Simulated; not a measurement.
# Se2Te, LDA: a self-consistent calculation at fixed positions

Program: an electronic-structure code (development build), plane waves with its own PAW datasets. The cell is a known structure type with other elements put in, then strained and with its atoms displaced. It was generated, and needn't be a real material.

## Input

Lengths are in Å, energies in eV and positions fractional. Keys for the starting density, mixing and convergence are left out.

```yaml
crystal:
  lattice:
    - [3.830969, 0.049796, -0.044583]
    - [-1.87236, 3.283462, 0.003138]
    - [-0.11181, -2.246773, 6.96064]
  atoms:
    - { symbol: Se, position: [0.378275, 0.601325, 0.714293] }
    - { symbol: Se, position: [0.741272, 0.485043, 0.236488] }
    - { symbol: Te, position: [0.024395, 0.979278, 0.998415] }
kpoints:
  mp_grid: { grid: [6, 6, 3], shift: [0.0, 0.0, 0.5] }
magnetization:
  spin_polarized: false
scf:
  occupations: { method: fermi_dirac }
  lower_state_search: "off"
hamiltonian:
  pseudopotentials: { kind: paw }
  xc: lda
basis:
  ecutwfc: 420
```

## Result

- Free energy: -17592.9861 eV per cell, -5864.3287 eV per atom (its zero depends on the PAW datasets)
- Energy extrapolated to zero smearing: -17592.9744 eV per cell
- Valence electrons: 48
- k-points at the start of the run: 56
- Spin: not polarised

Electrons near each atom are the smooth valence density's integral over a sphere (radii in Å: Se 1.40, Te 1.40). The spheres may overlap, only waves up to 11 Å⁻¹ are summed, and the values aren't ionic charges.

| Atom | Electrons |
|---|---|
| Se 1 | 14.79 |
| Se 2 | 14.90 |
| Te 3 | 13.94 |

Long-wave Fourier components of the smooth valence density, as its integral over the cell times exp(-iG·r), in electrons:

| h k l | d, Å | Re | Im |
|---|---|---|---|
| 0 0 1 | 6.946 | 12.0 | -0.11 |
| 0 0 2 | 3.473 | -11.9 | -6.92 |
| 1 0 0 | 3.296 | 0.99 | 1.97 |
| 0 1 -1 | 3.272 | 18.6 | -2.86 |
| 1 -1 0 | 3.245 | 10.9 | -2.90 |
| 1 0 -1 | 3.215 | -7.48 | 8.47 |
| 0 1 0 | 3.142 | -10.5 | 6.81 |
| 1 -1 1 | 3.114 | -12.9 | -3.70 |
| 0 1 -2 | 2.807 | 24.0 | -8.98 |
| 1 -1 -1 | 2.792 | 28.2 | -7.76 |
| 1 0 1 | 2.786 | 27.4 | -5.48 |
| 1 0 -2 | 2.646 | 16.4 | -8.18 |
| 0 1 1 | 2.577 | 2.30 | 1.82 |
| 1 -1 2 | 2.558 | 9.05 | -1.81 |

This state isn't known to be the ground state.
